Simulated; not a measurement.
# Cr, PBE: a self-consistent calculation at fixed positions

Program: an electronic-structure code (development build), plane waves with its own PAW datasets. The cell is a known structure type with other elements put in, then strained and with its atoms displaced. It was generated, and needn't be a real material.

## Input

Lengths are in Å, energies in eV and positions fractional. Keys for the starting density, mixing and convergence are left out.

```yaml
crystal:
  lattice:
    - [-0.096437, 3.192417, 3.201054]
    - [3.122201, -0.070919, 3.175536]
    - [3.021926, 3.066624, 0.029356]
  atoms:
    - { symbol: Cr, position: [0.008717, 0.984006, 0.988191] }
kpoints:
  mp_grid: { grid: [5, 5, 5], shift: [0.5, 0.5, 0.0] }
magnetization:
  spin_polarized: false
scf:
  occupations: { method: fermi_dirac }
  lower_state_search: "off"
hamiltonian:
  pseudopotentials: { kind: paw }
  xc: pbe
basis:
  ecutwfc: 420
```

## Result

- Free energy: -3370.7758 eV per cell, -3370.7758 eV per atom (its zero depends on the PAW datasets)
- Energy extrapolated to zero smearing: -3370.5333 eV per cell
- Valence electrons: 14
- k-points at the start of the run: 63
- Spin: not polarised

Electrons near each atom are the smooth valence density's integral over a sphere (radii in Å: Cr 1.40). The spheres may overlap, only waves up to 11 Å⁻¹ are summed, and the values aren't ionic charges.

| Atom | Electrons |
|---|---|
| Cr 1 | 12.48 |

Long-wave Fourier components of the smooth valence density, as its integral over the cell times exp(-iG·r), in electrons:

| h k l | d, Å | Re | Im |
|---|---|---|---|
| 1 0 0 | 3.735 | 10.4 | -0.57 |
| 0 1 0 | 3.696 | 10.3 | 1.04 |
| 1 1 1 | 3.585 | 10.1 | 1.22 |
| 0 0 1 | 3.541 | 10.1 | 0.75 |
| 1 1 0 | 3.173 | 9.60 | 0.44 |
| 1 0 1 | 3.160 | 9.58 | 0.19 |
| 0 1 1 | 3.116 | 9.36 | 1.65 |
| 1 -1 0 | 2.291 | 7.65 | -1.20 |
| 2 1 1 | 2.259 | 7.62 | 0.50 |
| 1 2 1 | 2.225 | 7.36 | 1.65 |
| 1 0 -1 | 2.221 | 7.47 | -0.97 |
| 0 1 -1 | 2.220 | 7.52 | 0.20 |
| 1 1 2 | 2.152 | 7.18 | 1.41 |
| 2 0 1 | 1.947 | 6.59 | -0.23 |

This state isn't known to be the ground state.
